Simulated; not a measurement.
# N6Cl4V2Se4, PBE: a self-consistent calculation at fixed positions

Program: an electronic-structure code (development build), plane waves with its own PAW datasets. The cell is disordered. It was generated, and needn't be a real material.

## Input

Lengths are in Å, energies in eV and positions fractional. Keys for the starting density, mixing and convergence are left out.

```yaml
crystal:
  lattice:
    - [6.720212, 0.537047, 0.166706]
    - [-0.891196, 6.705948, 1.025783]
    - [0.76397, -0.373809, 7.421027]
  atoms:
    - { symbol: "N", position: [0.256669, 0.605396, 0.479112] }
    - { symbol: "N", position: [0.629807, 0.967225, 0.091697] }
    - { symbol: "N", position: [0.23433, 0.182034, 0.61074] }
    - { symbol: "N", position: [0.643546, 0.730235, 0.434038] }
    - { symbol: Cl, position: [0.702115, 0.470799, 0.111083] }
    - { symbol: Cl, position: [0.531208, 0.371799, 0.452218] }
    - { symbol: V, position: [0.95679, 0.188598, 0.910369] }
    - { symbol: V, position: [0.266846, 0.051139, 0.263986] }
    - { symbol: Se, position: [0.848286, 0.122555, 0.508759] }
    - { symbol: Se, position: [0.138477, 0.4743, 0.181329] }
    - { symbol: "N", position: [0.450753, 0.694743, 0.209797] }
    - { symbol: "N", position: [0.977298, 0.771494, 0.454931] }
    - { symbol: Cl, position: [0.932106, 0.799958, 0.130048] }
    - { symbol: Cl, position: [0.395332, 0.867756, 0.661954] }
    - { symbol: Se, position: [0.780136, 0.575447, 0.730029] }
    - { symbol: Se, position: [0.34861, 0.466322, 0.801086] }
kpoints:
  mp_grid: { grid: [3, 3, 3], shift: [0.0, 0.0, 0.5] }
magnetization:
  spin_polarized: false
scf:
  occupations: { method: fermi_dirac }
  lower_state_search: "off"
hamiltonian:
  pseudopotentials: { kind: paw }
  xc: pbe
basis:
  ecutwfc: 420
```

## Result

- Free energy: -34288.4056 eV per cell, -2143.0254 eV per atom (its zero depends on the PAW datasets)
- Energy extrapolated to zero smearing: -34288.0153 eV per cell
- Valence electrons: 148
- k-points at the start of the run: 14
- Spin: not polarised

Electrons near each atom are the smooth valence density's integral over a sphere (radii in Å: N 1.02, Cl 1.28, V 1.40, Se 1.40). The spheres may overlap, only waves up to 11 Å⁻¹ are summed, and the values aren't ionic charges.

| Atom | Electrons |
|---|---|
| N 1 | 4.13 |
| N 2 | 4.18 |
| N 3 | 4.19 |
| N 4 | 4.11 |
| Cl 5 | 6.06 |
| Cl 6 | 6.01 |
| V 7 | 11.33 |
| V 8 | 11.28 |
| Se 9 | 14.49 |
| Se 10 | 14.56 |
| N 11 | 4.15 |
| N 12 | 4.17 |
| Cl 13 | 6.03 |
| Cl 14 | 5.96 |
| Se 15 | 14.51 |
| Se 16 | 14.51 |

Long-wave Fourier components of the smooth valence density, as its integral over the cell times exp(-iG·r), in electrons:

| h k l | d, Å | Re | Im |
|---|---|---|---|
| 0 0 1 | 7.381 | -8.89 | -2.20 |
| 0 1 0 | 6.804 | -18.8 | -5.45 |
| 1 0 0 | 6.681 | 9.37 | -2.27 |
| 1 0 1 | 5.300 | -6.68 | -9.75 |
| 0 1 1 | 5.253 | -6.30 | -15.2 |
| 1 -1 0 | 4.915 | 14.2 | 16.5 |
| 0 1 -1 | 4.785 | -17.1 | 9.93 |
| 1 0 -1 | 4.667 | 17.8 | -0.15 |
| 1 1 0 | 4.632 | 2.88 | -4.98 |
| 1 1 1 | 4.222 | -3.22 | 7.82 |
| 1 -1 1 | 4.142 | -3.70 | 17.3 |
| 1 -1 -1 | 4.043 | 0.92 | -5.18 |
| 0 0 2 | 3.691 | -12.1 | -9.65 |
| 1 1 -1 | 3.680 | -16.1 | -9.93 |

This state isn't known to be the ground state.
